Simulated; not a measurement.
# SnH, PBE: a self-consistent calculation at fixed positions

Program: an electronic-structure code (development build), plane waves with its own PAW datasets. The cell is a known structure type with other elements put in, then strained and with its atoms displaced. It was generated, and needn't be a real material.

## Input

Lengths are in Å, energies in eV and positions fractional. Keys for the starting density, mixing and convergence are left out.

```yaml
crystal:
  lattice:
    - [2.993779, 0.038739, -0.011945]
    - [0.038739, 2.956801, -0.017395]
    - [-0.011945, -0.017395, 3.045122]
  atoms:
    - { symbol: Sn, position: [0.483769, 0.548693, 0.578585] }
    - { symbol: H, position: [0.993803, 0.948487, 0.929834] }
kpoints:
  mp_grid: { grid: [6, 6, 6], shift: [0.0, 0.5, 0.0] }
magnetization:
  spin_polarized: false
scf:
  occupations: { method: fermi_dirac }
  lower_state_search: "off"
hamiltonian:
  pseudopotentials: { kind: paw }
  xc: pbe
basis:
  ecutwfc: 420
```

## Result

- Free energy: -6038.7480 eV per cell, -3019.3740 eV per atom (its zero depends on the PAW datasets)
- Energy extrapolated to zero smearing: -6038.7383 eV per cell
- Valence electrons: 15
- k-points at the start of the run: 108
- Spin: not polarised

Electrons near each atom are the smooth valence density's integral over a sphere (radii in Å: Sn 1.40, H 0.66). The spheres may overlap, only waves up to 11 Å⁻¹ are summed, and the values aren't ionic charges.

| Atom | Electrons |
|---|---|
| Sn 1 | 12.30 |
| H 2 | 0.59 |

Long-wave Fourier components of the smooth valence density, as its integral over the cell times exp(-iG·r), in electrons:

| h k l | d, Å | Re | Im |
|---|---|---|---|
| 0 0 1 | 3.045 | -6.62 | 4.18 |
| 1 0 0 | 2.993 | -7.41 | -0.80 |
| 0 1 0 | 2.956 | -7.01 | 2.62 |
| 1 0 -1 | 2.143 | 5.15 | 2.99 |
| 0 1 -1 | 2.133 | 6.03 | 1.00 |
| 1 1 0 | 2.131 | 5.97 | -0.97 |
| 1 0 1 | 2.126 | 5.63 | -1.93 |
| 0 1 1 | 2.109 | 4.21 | -3.65 |
| 1 -1 0 | 2.076 | 5.45 | 2.03 |
| 1 1 -1 | 1.757 | -3.80 | -1.26 |
| 1 1 1 | 1.735 | -3.05 | 2.95 |
| 1 -1 1 | 1.718 | -3.84 | 0.40 |
| 1 -1 -1 | 1.713 | -2.38 | -3.46 |
| 0 0 2 | 1.522 | 1.99 | -2.65 |

This state isn't known to be the ground state.
